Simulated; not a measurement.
# Pd4As8, r2SCAN: a self-consistent calculation at fixed positions

Program: an electronic-structure code (development build), plane waves with its own PAW datasets. The cell is a known structure type with other elements put in, at an estimated volume. It was generated, and needn't be a real material.

## Input

Lengths are in Å, energies in eV and positions fractional. Keys for the starting density, mixing and convergence are left out.

```yaml
crystal:
  lattice:
    - [5.88473138, 0.0, 0.0]
    - [0.0, 5.88473138, 0.0]
    - [0.0, 0.0, 5.88473138]
  atoms:
    - { symbol: Pd, position: [0.0, 0.0, 0.0] }
    - { symbol: Pd, position: [0.5, 0.0, 0.5] }
    - { symbol: Pd, position: [0.5, 0.5, 0.0] }
    - { symbol: Pd, position: [0.0, 0.5, 0.5] }
    - { symbol: As, position: [0.38, 0.38, 0.38] }
    - { symbol: As, position: [0.12, 0.62, 0.88] }
    - { symbol: As, position: [0.88, 0.12, 0.62] }
    - { symbol: As, position: [0.62, 0.88, 0.12] }
    - { symbol: As, position: [0.62, 0.62, 0.62] }
    - { symbol: As, position: [0.88, 0.38, 0.12] }
    - { symbol: As, position: [0.12, 0.88, 0.38] }
    - { symbol: As, position: [0.38, 0.12, 0.88] }
kpoints:
  mp_grid: { grid: [3, 3, 3], shift: [0.5, 0.5, 0.5] }
magnetization:
  spin_polarized: false
scf:
  occupations: { method: fermi_dirac }
  lower_state_search: "off"
hamiltonian:
  pseudopotentials: { kind: paw }
  xc: r2scan
basis:
  ecutwfc: 500
```

## Result

- Free energy: -66863.3488 eV per cell, -5571.9457 eV per atom (its zero depends on the PAW datasets)
- Energy extrapolated to zero smearing: -66863.3334 eV per cell
- Valence electrons: 192
- k-points at the start of the run: 4
- Spin: not polarised

Electrons near each atom are the smooth valence density's integral over a sphere (radii in Å: Pd 1.40, As 1.40). The spheres may overlap, only waves up to 11 Å⁻¹ are summed, and the values aren't ionic charges.

| Atom | Electrons |
|---|---|
| Pd 1 | 17.74 |
| Pd 2 | 17.74 |
| Pd 3 | 17.74 |
| Pd 4 | 17.74 |
| As 5 | 14.28 |
| As 6 | 14.28 |
| As 7 | 14.28 |
| As 8 | 14.28 |
| As 9 | 14.28 |
| As 10 | 14.28 |
| As 11 | 14.28 |
| As 12 | 14.28 |

Long-wave Fourier components of the smooth valence density, as its integral over the cell times exp(-iG·r), in electrons:

| h k l | d, Å | Re | Im |
|---|---|---|---|
| 1 1 1 | 3.398 | 17.3 | 0.00 |
| 1 1 -1 | 3.398 | 17.3 | 0.00 |
| 1 -1 1 | 3.398 | 17.3 | 0.00 |
| 1 -1 -1 | 3.398 | 17.3 | 0.00 |
| 0 0 2 | 2.942 | 50.9 | 0.00 |
| 0 2 0 | 2.942 | 50.9 | 0.00 |
| 2 0 0 | 2.942 | 50.9 | 0.00 |
| 0 2 1 | 2.632 | 49.9 | 0.00 |
| 0 2 -1 | 2.632 | -49.9 | 0.00 |
| 1 0 2 | 2.632 | 49.9 | 0.00 |
| 1 0 -2 | 2.632 | -49.9 | 0.00 |
| 2 1 0 | 2.632 | 49.9 | 0.00 |
| 2 -1 0 | 2.632 | -49.9 | 0.00 |
| 1 1 2 | 2.402 | -33.8 | 0.00 |

This state isn't known to be the ground state.
